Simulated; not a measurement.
# CdSnNa2S4Pb, r2SCAN: a self-consistent calculation at fixed positions

Program: an electronic-structure code (development build), plane waves with its own PAW datasets. The cell is a crystal's, with a point defect. It was generated, and needn't be a real material.

## Input

Lengths are in Å, energies in eV and positions fractional. Keys for the starting density, mixing and convergence are left out.

```yaml
crystal:
  lattice:
    - [4.897098, 4.977093, -0.001592]
    - [4.900344, -4.980291, 0.003846]
    - [4.90508, 0.001098, -4.938201]
  atoms:
    - { symbol: Cd, position: [0.002218, 0.994752, 0.492858] }
    - { symbol: Sn, position: [0.232236, 0.713056, 0.021333] }
    - { symbol: Na, position: [0.796898, 0.184586, 0.007396] }
    - { symbol: Na, position: [0.549539, 0.451705, 0.485333] }
    - { symbol: S, position: [0.627293, 0.85266, 0.969075] }
    - { symbol: S, position: [0.154477, 0.394378, 0.00588] }
    - { symbol: S, position: [0.330642, 0.076583, 0.581478] }
    - { symbol: S, position: [0.922104, 0.685935, 0.42665] }
    - { symbol: Pb, position: [0.365786, 0.828066, 0.436839] }
kpoints:
  mp_grid: { grid: [3, 3, 4], shift: [0.5, 0.0, 0.0] }
magnetization:
  spin_polarized: false
scf:
  occupations: { method: fermi_dirac }
  lower_state_search: "off"
hamiltonian:
  pseudopotentials: { kind: paw }
  xc: r2scan
basis:
  ecutwfc: 500
```

## Result

- Free energy: -32831.1505 eV per cell, -3647.9056 eV per atom (its zero depends on the PAW datasets)
- Energy extrapolated to zero smearing: -32831.0722 eV per cell
- Valence electrons: 90
- k-points at the start of the run: 19
- Spin: not polarised

Electrons near each atom are the smooth valence density's integral over a sphere (radii in Å: Cd 1.40, Sn 1.40, Na 1.40, S 1.32, Pb 1.40). The spheres may overlap, only waves up to 11 Å⁻¹ are summed, and the values aren't ionic charges.

| Atom | Electrons |
|---|---|
| Cd 1 | 18.73 |
| Sn 2 | 12.30 |
| Na 3 | 8.23 |
| Na 4 | 8.29 |
| S 5 | 5.28 |
| S 6 | 5.35 |
| S 7 | 5.45 |
| S 8 | 5.31 |
| Pb 9 | 12.23 |

Long-wave Fourier components of the smooth valence density, as its integral over the cell times exp(-iG·r), in electrons:

| h k l | d, Å | Re | Im |
|---|---|---|---|
| 1 0 1 | 5.705 | -3.81 | 1.62 |
| 0 1 0 | 5.704 | 17.3 | 15.5 |
| 0 1 1 | 5.704 | -10.2 | -3.14 |
| 1 0 0 | 5.697 | 7.24 | -12.7 |
| 1 -1 0 | 4.979 | -2.68 | 3.58 |
| 0 0 1 | 4.939 | -14.9 | -6.55 |
| 1 1 1 | 4.899 | -13.2 | 8.37 |
| 1 -1 1 | 3.508 | -26.1 | 24.4 |
| 1 -1 -1 | 3.505 | -26.8 | 17.7 |
| 0 2 1 | 3.493 | -26.2 | -5.89 |
| 2 0 1 | 3.491 | -32.3 | -13.7 |
| 1 1 2 | 3.480 | 33.2 | 0.35 |
| 1 1 0 | 3.476 | 28.3 | -3.23 |
| 1 -2 0 | 2.997 | 3.53 | 13.7 |

This state isn't known to be the ground state.
